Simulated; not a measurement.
# Ca2Al2F8O4, r2SCAN: a self-consistent calculation at fixed positions

Program: an electronic-structure code (development build), plane waves with its own PAW datasets. The cell is disordered. It was generated, and needn't be a real material.

## Input

Lengths are in Å, energies in eV and positions fractional. Keys for the starting density, mixing and convergence are left out.

```yaml
crystal:
  lattice:
    - [6.516424, 0.509823, 0.804615]
    - [0.696373, 6.220214, -0.06672]
    - [-0.902022, 0.907269, 5.838577]
  atoms:
    - { symbol: Ca, position: [0.016823, 0.086038, 0.666147] }
    - { symbol: Ca, position: [0.238121, 0.336915, 0.122879] }
    - { symbol: Al, position: [0.719988, 0.072489, 0.152372] }
    - { symbol: Al, position: [0.14074, 0.841434, 0.214024] }
    - { symbol: F, position: [0.512704, 0.65137, 0.342385] }
    - { symbol: F, position: [0.413736, 0.750235, 0.779032] }
    - { symbol: F, position: [0.237754, 0.443342, 0.589972] }
    - { symbol: F, position: [0.531214, 0.421613, 0.663565] }
    - { symbol: F, position: [0.729991, 0.806688, 0.59939] }
    - { symbol: F, position: [0.477132, 0.027515, 0.848787] }
    - { symbol: F, position: [0.586849, 0.132945, 0.564416] }
    - { symbol: F, position: [0.694597, 0.366614, 0.389509] }
    - { symbol: O, position: [0.955301, 0.572941, 0.439408] }
    - { symbol: O, position: [0.408448, 0.93526, 0.463144] }
    - { symbol: O, position: [0.750919, 0.465802, 0.067571] }
    - { symbol: O, position: [0.822882, 0.761114, 0.92816] }
kpoints:
  mp_grid: { grid: [3, 3, 3], shift: [0.0, 0.5, 0.0] }
magnetization:
  spin_polarized: false
scf:
  occupations: { method: fermi_dirac }
  lower_state_search: "off"
hamiltonian:
  pseudopotentials: { kind: paw }
  xc: r2scan
basis:
  ecutwfc: 500
```

## Result

- Free energy: -13444.2438 eV per cell, -840.2652 eV per atom (its zero depends on the PAW datasets)
- Energy extrapolated to zero smearing: -13444.0531 eV per cell
- Valence electrons: 106
- k-points at the start of the run: 14
- Spin: not polarised

Electrons near each atom are the smooth valence density's integral over a sphere (radii in Å: Ca 1.40, Al 1.40, F 0.96, O 0.95). The spheres may overlap, only waves up to 11 Å⁻¹ are summed, and the values aren't ionic charges.

| Atom | Electrons |
|---|---|
| Ca 1 | 8.14 |
| Ca 2 | 8.15 |
| Al 3 | 1.40 |
| Al 4 | 1.54 |
| F 5 | 6.50 |
| F 6 | 6.49 |
| F 7 | 6.52 |
| F 8 | 6.47 |
| F 9 | 6.49 |
| F 10 | 6.57 |
| F 11 | 6.53 |
| F 12 | 6.53 |
| O 13 | 5.23 |
| O 14 | 5.24 |
| O 15 | 5.20 |
| O 16 | 5.23 |

Long-wave Fourier components of the smooth valence density, as its integral over the cell times exp(-iG·r), in electrons:

| h k l | d, Å | Re | Im |
|---|---|---|---|
| 1 0 0 | 6.465 | -21.0 | 7.71 |
| 0 1 0 | 6.099 | -6.76 | 0.84 |
| 0 0 1 | 5.926 | -21.4 | 12.9 |
| 1 1 0 | 4.927 | -8.63 | -3.60 |
| 0 1 1 | 4.555 | -2.37 | 16.1 |
| 1 0 -1 | 4.463 | 6.02 | 3.27 |
| 1 0 1 | 4.279 | 8.51 | -9.22 |
| 1 -1 0 | 4.068 | 3.71 | 1.02 |
| 0 1 -1 | 3.999 | 5.49 | -13.3 |
| 1 1 1 | 3.931 | -12.1 | -3.36 |
| 1 1 -1 | 3.661 | 0.20 | -2.29 |
| 1 -1 -1 | 3.546 | 11.1 | -6.04 |
| 2 0 0 | 3.233 | 4.09 | 0.43 |
| 1 -1 1 | 3.190 | -1.17 | 0.03 |

This state isn't known to be the ground state.
